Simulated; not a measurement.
# As2Ti6, PBE0: a self-consistent calculation at fixed positions

Program: an electronic-structure code (development build), plane waves with its own PAW datasets. The cell is a known structure type with other elements put in, at an estimated volume. It was generated, and needn't be a real material.

## Input

Lengths are in Å, energies in eV and positions fractional. Keys for the starting density, mixing and convergence are left out.

```yaml
crystal:
  lattice:
    - [5.05007613, 0.0, 0.0]
    - [0.0, 5.05007613, 0.0]
    - [0.0, 0.0, 5.05007613]
  atoms:
    - { symbol: As, position: [0.0, 0.0, 0.0] }
    - { symbol: As, position: [0.5, 0.5, 0.5] }
    - { symbol: Ti, position: [0.0, 0.5, 0.25] }
    - { symbol: Ti, position: [0.0, 0.5, 0.75] }
    - { symbol: Ti, position: [0.25, 0.0, 0.5] }
    - { symbol: Ti, position: [0.75, 0.0, 0.5] }
    - { symbol: Ti, position: [0.5, 0.75, 0.0] }
    - { symbol: Ti, position: [0.5, 0.25, 0.0] }
kpoints:
  mp_grid: { grid: [2, 2, 2], shift: [0, 0, 0] }
magnetization:
  spin_polarized: false
scf:
  occupations: { method: fermi_dirac }
hamiltonian:
  pseudopotentials: { kind: paw }
  xc: pbe0
basis:
  ecutwfc: 420
```

## Result

The hybrid ran on the mesh above. Its free energy and density were then corrected to a 4×4×4 mesh, by adding the change that a PBE run showed between the two meshes.

- Free energy: -24713.9833 eV per cell, -3089.2479 eV per atom (its zero depends on the PAW datasets)
- Valence electrons: 102
- k-points at the start of the run: 4
- Spin: not polarised

Electrons near each atom are the smooth valence density's integral over a sphere (radii in Å: As 1.40, Ti 1.40). The spheres may overlap, only waves up to 11 Å⁻¹ are summed, and the values aren't ionic charges.

| Atom | Electrons |
|---|---|
| As 1 | 14.31 |
| As 2 | 14.31 |
| Ti 3 | 11.00 |
| Ti 4 | 11.00 |
| Ti 5 | 11.00 |
| Ti 6 | 11.00 |
| Ti 7 | 11.00 |
| Ti 8 | 11.00 |

Long-wave Fourier components of the smooth valence density, as its integral over the cell times exp(-iG·r), in electrons:

| h k l | d, Å | Re | Im |
|---|---|---|---|
| 0 1 1 | 3.571 | 5.61 | 0.00 |
| 0 1 -1 | 3.571 | 5.61 | 0.00 |
| 1 0 1 | 3.571 | 5.61 | 0.00 |
| 1 0 -1 | 3.571 | 5.61 | 0.00 |
| 1 1 0 | 3.571 | 5.61 | 0.00 |
| 1 -1 0 | 3.571 | 5.61 | 0.00 |
| 0 0 2 | 2.525 | 30.4 | 0.00 |
| 0 2 0 | 2.525 | 30.4 | 0.00 |
| 2 0 0 | 2.525 | 30.4 | 0.00 |
| 0 1 2 | 2.259 | 21.9 | 0.00 |
| 0 1 -2 | 2.259 | 21.9 | 0.00 |
| 0 2 1 | 2.259 | -21.9 | 0.00 |
| 0 2 -1 | 2.259 | -21.9 | 0.00 |
| 1 0 2 | 2.259 | -21.9 | 0.00 |

This state isn't known to be the ground state.
